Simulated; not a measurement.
# Ag3Li4Pb2Ni2Al, LDA: a self-consistent calculation at fixed positions

Program: an electronic-structure code (development build), plane waves with its own PAW datasets. The cell is a stack of two films. It was generated, and needn't be a real material.

## Input

Lengths are in Å, energies in eV and positions fractional. Keys for the starting density, mixing and convergence are left out.

```yaml
crystal:
  lattice:
    - [4.489916, 0.014782, -0.007437]
    - [2.232156, -3.998608, -0.045058]
    - [-0.01963, 0.126002, 11.837042]
  atoms:
    - { symbol: Ag, position: [0.779156, 0.498098, 0.047339], spin: 0.0 }
    - { symbol: Ag, position: [0.120029, 0.868699, 0.378031], spin: 0.0 }
    - { symbol: Li, position: [0.457939, 0.169366, 0.212131], spin: 0.0 }
    - { symbol: Li, position: [0.79212, 0.504979, 0.555449], spin: 0.0 }
    - { symbol: Pb, position: [0.104236, 0.850975, 0.130202], spin: 0.0 }
    - { symbol: Pb, position: [0.464927, 0.164194, 0.459854], spin: 0.0 }
    - { symbol: Li, position: [0.836443, 0.449243, 0.294717], spin: 0.0 }
    - { symbol: Li, position: [0.127859, 0.831247, 0.624991], spin: 0.0 }
    - { symbol: Ni, position: [0.20281, 0.044242, 0.850163], spin: 2.0 }
    - { symbol: Ag, position: [0.482387, 0.363561, 0.932002], spin: 0.0 }
    - { symbol: Al, position: [0.513387, 0.36424, 0.72772], spin: 0.0 }
    - { symbol: Ni, position: [0.852306, 0.720491, 0.779207], spin: 2.0 }
kpoints:
  mp_grid: { grid: [5, 5, 2], shift: [0.5, 0.0, 0.0] }
magnetization:
  spin_polarized: true
scf:
  occupations: { method: fermi_dirac, width: 0.0601 }
hamiltonian:
  pseudopotentials: { kind: paw }
  xc: lda
basis:
  ecutwfc: 420
```

## Result

- Free energy: -58443.3044 eV per cell, -4870.2754 eV per atom (its zero depends on the PAW datasets)
- Energy extrapolated to zero smearing: -58443.2707 eV per cell
- Valence electrons: 136
- k-points at the start of the run: 26
- Spin: collinear, with every site's spin moment under 0.01 μB

Electrons near each atom are the smooth valence density's integral over a sphere (radii in Å: Ag 1.40, Li 1.40, Pb 1.40, Ni 1.38, Al 1.40). The spheres may overlap, only waves up to 11 Å⁻¹ are summed, and the values aren't ionic charges.

| Atom | Electrons |
|---|---|
| Ag 1 | 18.40 |
| Ag 2 | 18.19 |
| Li 3 | 2.73 |
| Li 4 | 2.73 |
| Pb 5 | 12.16 |
| Pb 6 | 12.19 |
| Li 7 | 2.72 |
| Li 8 | 2.85 |
| Ni 9 | 17.26 |
| Ag 10 | 18.44 |
| Al 11 | 2.06 |
| Ni 12 | 17.32 |

Long-wave Fourier components of the smooth valence density, as its integral over the cell times exp(-iG·r), in electrons:

| h k l | d, Å | Re | Im |
|---|---|---|---|
| 0 0 1 | 11.835 | 25.7 | 8.16 |
| 0 0 2 | 5.918 | 10.2 | 31.5 |
| 0 1 0 | 4.005 | 5.06 | 8.35 |
| 0 0 3 | 3.945 | -12.0 | -23.9 |
| 1 0 0 | 3.928 | 10.5 | -5.53 |
| 1 1 0 | 3.906 | 10.1 | -1.58 |
| 0 1 -1 | 3.818 | -21.7 | -3.78 |
| 0 1 1 | 3.770 | -19.1 | -8.86 |
| 1 0 1 | 3.736 | -7.82 | 6.08 |
| 1 1 -1 | 3.724 | 3.55 | 6.40 |
| 1 0 -1 | 3.720 | 2.78 | 13.3 |
| 1 1 1 | 3.695 | 3.04 | -33.2 |
| 0 1 -2 | 3.350 | -23.1 | -41.0 |
| 0 1 2 | 3.285 | -7.64 | -4.04 |

This state isn't known to be the ground state.
